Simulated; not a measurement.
# Zn3Ta, a composed functional: a self-consistent calculation at fixed positions

Program: an electronic-structure code (development build), plane waves with its own PAW datasets. The cell is a known structure type with other elements put in, at an estimated volume. It was generated, and needn't be a real material.

## Input

Lengths are in Å, energies in eV and positions fractional. Keys for the starting density, mixing and convergence are left out.

```yaml
crystal:
  lattice:
    - [3.99689, 0.0, 0.0]
    - [0.0, 3.99689, 0.0]
    - [0.0, 0.0, 3.99689]
  atoms:
    - { symbol: Zn, position: [0.0, 0.5, 0.5] }
    - { symbol: Zn, position: [0.5, 0.0, 0.5] }
    - { symbol: Zn, position: [0.5, 0.5, 0.0] }
    - { symbol: Ta, position: [0.0, 0.0, 0.0] }
kpoints:
  mp_grid: { grid: [5, 5, 5], shift: [0.5, 0.5, 0.5] }
magnetization:
  spin_polarized: false
scf:
  occupations: { method: cold, width: 0.0152 }
  lower_state_search: "off"
hamiltonian:
  pseudopotentials: { kind: paw }
  xc:
    exchange: { pbe: { weight: 1.0, kappa: 0.865, mu: 0.2274 } }
    correlation: pbe
basis:
  ecutwfc: 420
```

## Result

- Free energy: -19915.1301 eV per cell, -4978.7825 eV per atom (its zero depends on the PAW datasets)
- Energy extrapolated to zero smearing: -19915.1298 eV per cell
- Valence electrons: 49
- k-points at the start of the run: 10
- Spin: not polarised

Electrons near each atom are the smooth valence density's integral over a sphere (radii in Å: Zn 1.40, Ta 1.40). The spheres may overlap, only waves up to 11 Å⁻¹ are summed, and the values aren't ionic charges.

| Atom | Electrons |
|---|---|
| Zn 1 | 11.34 |
| Zn 2 | 11.34 |
| Zn 3 | 11.34 |
| Ta 4 | 11.01 |

Long-wave Fourier components of the smooth valence density, as its integral over the cell times exp(-iG·r), in electrons:

| h k l | d, Å | Re | Im |
|---|---|---|---|
| 0 0 1 | 3.997 | -1.02 | 0.00 |
| 0 1 0 | 3.997 | -1.02 | 0.00 |
| 1 0 0 | 3.997 | -1.02 | 0.00 |
| 0 1 1 | 2.826 | -2.17 | 0.00 |
| 0 1 -1 | 2.826 | -2.17 | 0.00 |
| 1 0 1 | 2.826 | -2.17 | 0.00 |
| 1 0 -1 | 2.826 | -2.17 | 0.00 |
| 1 1 0 | 2.826 | -2.17 | 0.00 |
| 1 -1 0 | 2.826 | -2.17 | 0.00 |
| 1 1 1 | 2.308 | 25.7 | 0.00 |
| 1 1 -1 | 2.308 | 25.7 | 0.00 |
| 1 -1 1 | 2.308 | 25.7 | 0.00 |
| 1 -1 -1 | 2.308 | 25.7 | 0.00 |
| 0 0 2 | 1.998 | 22.4 | 0.00 |

This state isn't known to be the ground state.
